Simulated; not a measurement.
# Si4O8, revPBE: a self-consistent calculation at fixed positions

Program: an electronic-structure code (development build), plane waves with its own PAW datasets. The cell matches entry 5910147 of the Crystallography Open Database, at 0.964 times its volume per atom.

## Input

Lengths are in Å, energies in eV and positions fractional. Keys for the starting density, mixing and convergence are left out.

```yaml
crystal:
  lattice:
    - [4.9685024, 0.0, 0.0]
    - [-2.4842512, 4.30285149, 0.0]
    - [0.0, 0.0, 8.11950094]
  atoms:
    - { symbol: Si, position: [0.33333, 0.66667, 0.4375] }
    - { symbol: Si, position: [0.66666, 0.33333, 0.9375] }
    - { symbol: Si, position: [0.33333, 0.66667, 0.0625] }
    - { symbol: Si, position: [0.66667, 0.33334, 0.5625] }
    - { symbol: O, position: [0.33333, 0.66667, 0.25] }
    - { symbol: O, position: [0.66666, 0.33333, 0.75] }
    - { symbol: O, position: [0.5, 0.0, 0.5] }
    - { symbol: O, position: [0.5, 0.5, 0.0] }
    - { symbol: O, position: [0.0, 0.5, 0.5] }
    - { symbol: O, position: [0.5, 0.0, 0.0] }
    - { symbol: O, position: [0.5, 0.5, 0.5] }
    - { symbol: O, position: [0.0, 0.5, 0.0] }
kpoints:
  mp_grid: { grid: [4, 4, 3], shift: [0.0, 0.0, 0.0] }
magnetization:
  spin_polarized: false
scf:
  occupations: { method: cold, width: 0.068 }
hamiltonian:
  pseudopotentials: { kind: paw }
  xc: revpbe
basis:
  ecutwfc: 420
```

## Result

- Free energy: -7111.6257 eV per cell, -592.6355 eV per atom (its zero depends on the PAW datasets)
- Energy extrapolated to zero smearing: -7111.6257 eV per cell
- Valence electrons: 64
- k-points at the start of the run: 8
- Spin: not polarised

Electrons near each atom are the smooth valence density's integral over a sphere (radii in Å: Si 1.40, O 0.95). The spheres may overlap, only waves up to 11 Å⁻¹ are summed, and the values aren't ionic charges.

| Atom | Electrons |
|---|---|
| Si 1 | 9.31 |
| Si 2 | 9.31 |
| Si 3 | 9.31 |
| Si 4 | 9.31 |
| O 5 | 6.16 |
| O 6 | 6.16 |
| O 7 | 6.17 |
| O 8 | 6.17 |
| O 9 | 6.17 |
| O 10 | 6.17 |
| O 11 | 6.17 |
| O 12 | 6.17 |

Long-wave Fourier components of the smooth valence density, as its integral over the cell times exp(-iG·r), in electrons:

| h k l | d, Å | Re | Im |
|---|---|---|---|
| 0 1 0 | 4.303 | -19.8 | 0.00 |
| 1 0 0 | 4.303 | -19.8 | 0.00 |
| 1 -1 0 | 4.303 | -19.8 | 0.00 |
| 0 0 2 | 4.060 | 25.9 | 0.00 |
| 1 0 1 | 3.802 | -11.0 | 0.00 |
| 1 0 -1 | 3.802 | 11.0 | 0.00 |
| 1 -1 1 | 3.802 | 11.0 | 0.00 |
| 1 -1 -1 | 3.802 | -11.0 | 0.00 |
| 0 1 1 | 3.802 | 11.0 | 0.00 |
| 0 1 -1 | 3.802 | -11.0 | 0.00 |
| 1 0 2 | 2.953 | -5.76 | 0.00 |
| 1 0 -2 | 2.953 | -5.76 | 0.00 |
| 1 -1 2 | 2.953 | -5.76 | 0.00 |
| 1 -1 -2 | 2.953 | -5.76 | 0.00 |

This state isn't known to be the ground state.
